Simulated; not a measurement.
# Ge2Nb6, a composed functional: a self-consistent calculation at fixed positions

Program: an electronic-structure code (development build), plane waves with its own PAW datasets. The cell matches entry 4124630 of the Crystallography Open Database, at 0.981 times its volume per atom.

## Input

Lengths are in Å, energies in eV and positions fractional. Keys for the starting density, mixing and convergence are left out.

```yaml
crystal:
  lattice:
    - [5.13454345, 0.0, 0.0]
    - [0.0, 5.13454345, 0.0]
    - [0.0, 0.0, 5.13454345]
  atoms:
    - { symbol: Ge, position: [0.0, 0.0, 0.0] }
    - { symbol: Ge, position: [0.5, 0.5, 0.5] }
    - { symbol: Nb, position: [0.25, 0.0, 0.5] }
    - { symbol: Nb, position: [0.5, 0.75, 0.0] }
    - { symbol: Nb, position: [0.75, 0.0, 0.5] }
    - { symbol: Nb, position: [0.5, 0.25, 0.0] }
    - { symbol: Nb, position: [0.0, 0.5, 0.75] }
    - { symbol: Nb, position: [0.0, 0.5, 0.25] }
kpoints:
  mp_grid: { grid: [4, 4, 4], shift: [0.5, 0.5, 0.5] }
magnetization:
  spin_polarized: false
scf:
  occupations: { method: fermi_dirac, width: 0.0441 }
  lower_state_search: "off"
hamiltonian:
  pseudopotentials: { kind: paw }
  xc:
    exchange: { pbe: { weight: 1.0, kappa: 1.277, mu: 0.2751 } }
    correlation: pbe
basis:
  ecutwfc: 420
```

## Result

- Free energy: -36227.1074 eV per cell, -4528.3884 eV per atom (its zero depends on the PAW datasets)
- Energy extrapolated to zero smearing: -36227.0814 eV per cell
- Valence electrons: 106
- k-points at the start of the run: 4
- Spin: not polarised

Electrons near each atom are the smooth valence density's integral over a sphere (radii in Å: Ge 1.40, Nb 1.40). The spheres may overlap, only waves up to 11 Å⁻¹ are summed, and the values aren't ionic charges.

| Atom | Electrons |
|---|---|
| Ge 1 | 13.22 |
| Ge 2 | 13.22 |
| Nb 3 | 11.55 |
| Nb 4 | 11.55 |
| Nb 5 | 11.55 |
| Nb 6 | 11.55 |
| Nb 7 | 11.55 |
| Nb 8 | 11.55 |

Long-wave Fourier components of the smooth valence density, as its integral over the cell times exp(-iG·r), in electrons:

| h k l | d, Å | Re | Im |
|---|---|---|---|
| 0 1 1 | 3.631 | 4.89 | 0.00 |
| 0 1 -1 | 3.631 | 4.89 | 0.00 |
| 1 0 1 | 3.631 | 4.89 | 0.00 |
| 1 0 -1 | 3.631 | 4.89 | 0.00 |
| 1 1 0 | 3.631 | 4.89 | 0.00 |
| 1 -1 0 | 3.631 | 4.89 | 0.00 |
| 0 0 2 | 2.567 | 28.9 | 0.00 |
| 0 2 0 | 2.567 | 28.9 | 0.00 |
| 2 0 0 | 2.567 | 28.9 | 0.00 |
| 0 1 2 | 2.296 | 18.8 | 0.00 |
| 0 1 -2 | 2.296 | 18.8 | 0.00 |
| 0 2 1 | 2.296 | -18.8 | 0.00 |
| 0 2 -1 | 2.296 | -18.8 | 0.00 |
| 1 0 2 | 2.296 | -18.8 | 0.00 |

This state isn't known to be the ground state.
